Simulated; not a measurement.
# K2Tb2S4, PBE: a self-consistent calculation at fixed positions

Program: an electronic-structure code (development build), plane waves with its own PAW datasets. The cell is a known structure type with other elements put in, at an estimated volume. It was generated, and needn't be a real material.

## Input

Lengths are in Å, energies in eV and positions fractional. Keys for the starting density, mixing and convergence are left out.

```yaml
crystal:
  lattice:
    - [0.0, 7.08013066, 0.0]
    - [-2.04385931, 1.18002144, 7.24340577]
    - [2.04385931, 1.18002144, 7.24340577]
  atoms:
    - { symbol: K, position: [0.0, 0.0, 0.0] }
    - { symbol: K, position: [0.5, 0.5, 0.5] }
    - { symbol: Tb, position: [0.25, 0.25, 0.25] }
    - { symbol: Tb, position: [0.75, 0.75, 0.75] }
    - { symbol: S, position: [0.3824, 0.8528, 0.8528] }
    - { symbol: S, position: [0.8824, 0.3528, 0.3528] }
    - { symbol: S, position: [0.1176, 0.6472, 0.6472] }
    - { symbol: S, position: [0.6176, 0.1472, 0.1472] }
kpoints:
  mp_grid: { grid: [3, 5, 5], shift: [0.0, 0.0, 0.0] }
magnetization:
  spin_polarized: true
scf:
  occupations: { method: fermi_dirac, width: 0.0455 }
hamiltonian:
  pseudopotentials: { kind: paw }
  xc: pbe
basis:
  ecutwfc: 420
```

## Result

- Free energy: -26586.3011 eV per cell, -3323.2876 eV per atom (its zero depends on the PAW datasets)
- Energy extrapolated to zero smearing: -26586.2975 eV per cell
- Valence electrons: 80
- k-points at the start of the run: 38 (the crystal's symmetry wasn't imposed)
- Spin: collinear
- Total spin moment of the cell: about 0.0 μB

Electrons near each atom are the smooth valence density's integral over a sphere (radii in Å: K 1.40, Tb 1.40, S 1.32). The spheres may overlap, only waves up to 11 Å⁻¹ are summed, and the values aren't ionic charges. The spin moments are the program's own, from other spheres that don't overlap.

| Atom | Electrons | Spin moment, μB |
|---|---|---|
| K 1 | 7.86 | 0.00 |
| K 2 | 7.86 | 0.00 |
| Tb 3 | 16.67 | -5.86 |
| Tb 4 | 16.67 | 5.86 |
| S 5 | 5.38 | -0.01 |
| S 6 | 5.38 | 0.01 |
| S 7 | 5.38 | -0.01 |
| S 8 | 5.38 | 0.01 |

Long-wave Fourier components of the smooth valence density, as its integral over the cell times exp(-iG·r), in electrons:

| h k l | d, Å | Re | Im |
|---|---|---|---|
| 0 1 1 | 7.243 | -24.1 | 0.00 |
| 0 2 2 | 3.622 | 25.8 | 0.00 |
| 1 0 1 | 3.494 | -12.8 | 0.00 |
| 1 1 0 | 3.494 | -12.8 | 0.00 |
| 2 0 0 | 3.494 | -12.8 | 0.00 |
| 1 0 -1 | 3.366 | 23.4 | 0.00 |
| 1 -1 0 | 3.366 | 23.4 | 0.00 |
| 2 1 1 | 3.366 | 23.4 | 0.00 |
| 1 1 2 | 2.966 | 42.7 | 0.00 |
| 1 2 1 | 2.966 | 42.7 | 0.00 |
| 2 -1 -1 | 2.966 | 42.7 | 0.00 |
| 1 -1 -2 | 2.745 | -8.10 | 0.00 |
| 1 -2 -1 | 2.745 | -8.10 | 0.00 |
| 2 2 2 | 2.745 | -8.10 | 0.00 |

This state isn't known to be the ground state. An open f shell has many self-consistent states, and a run often ends in a higher one.
